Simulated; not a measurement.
# Na2N4P2, PBE: a self-consistent calculation at fixed positions

Program: an electronic-structure code (development build), plane waves with its own PAW datasets. The cell is strained, with displaced atoms. It was generated, and needn't be a real material.

## Input

Lengths are in Å, energies in eV and positions fractional. Keys for the starting density, mixing and convergence are left out.

```yaml
crystal:
  lattice:
    - [-2.656913, 2.691344, 3.545613]
    - [2.610153, -2.652651, 3.484707]
    - [2.341744, 2.337482, -3.518034]
  atoms:
    - { symbol: Na, position: [0.494814, 0.511946, 0.010033] }
    - { symbol: Na, position: [0.271869, 0.758189, 0.520665] }
    - { symbol: "N", position: [0.377965, 0.239366, 0.378087] }
    - { symbol: "N", position: [0.749198, 0.129265, 0.122533] }
    - { symbol: "N", position: [0.867184, 0.012527, 0.628123] }
    - { symbol: "N", position: [0.990738, 0.626377, 0.883768] }
    - { symbol: P, position: [0.01346, 0.007194, 0.995857] }
    - { symbol: P, position: [0.745684, 0.261659, 0.485156] }
kpoints:
  mp_grid: { grid: [5, 5, 5], shift: [0.0, 0.0, 0.0] }
magnetization:
  spin_polarized: false
scf:
  occupations: { method: fermi_dirac }
  lower_state_search: "off"
hamiltonian:
  pseudopotentials: { kind: paw }
  xc: pbe
basis:
  ecutwfc: 420
```

## Result

- Free energy: -6023.9098 eV per cell, -752.9887 eV per atom (its zero depends on the PAW datasets)
- Energy extrapolated to zero smearing: -6023.9098 eV per cell
- Valence electrons: 48
- k-points at the start of the run: 63
- Spin: not polarised

Electrons near each atom are the smooth valence density's integral over a sphere (radii in Å: Na 1.40, N 1.02, P 1.39). The spheres may overlap, only waves up to 11 Å⁻¹ are summed, and the values aren't ionic charges.

| Atom | Electrons |
|---|---|
| Na 1 | 8.48 |
| Na 2 | 8.50 |
| N 3 | 5.39 |
| N 4 | 5.34 |
| N 5 | 5.34 |
| N 6 | 5.36 |
| P 7 | 7.62 |
| P 8 | 7.87 |

Long-wave Fourier components of the smooth valence density, as the integral over the cell of the density times exp(-iG·r), in electrons:

| h k l | d, Å | Re | Im |
|---|---|---|---|
| 1 0 0 | 4.093 | -1.93 | -0.53 |
| 1 0 -1 | 4.056 | -0.12 | 0.06 |
| 0 1 -1 | 4.055 | -0.30 | -0.53 |
| 0 1 0 | 4.009 | -0.24 | 0.75 |
| 1 -1 0 | 3.751 | -0.55 | 0.90 |
| 1 1 -1 | 3.515 | -0.04 | 0.52 |
| 0 0 1 | 3.306 | 0.24 | 0.33 |
| 2 0 -1 | 2.586 | 14.9 | -8.56 |
| 0 2 -1 | 2.544 | 14.2 | -9.03 |
| 1 -1 1 | 2.499 | 7.89 | -0.86 |
| 1 -1 -1 | 2.461 | 8.62 | 0.84 |
| 1 1 -2 | 2.410 | 13.2 | 9.13 |
| 1 1 0 | 2.406 | 13.4 | 6.22 |
| 2 -1 0 | 2.240 | -10.1 | 2.90 |

This state isn't known to be the ground state.
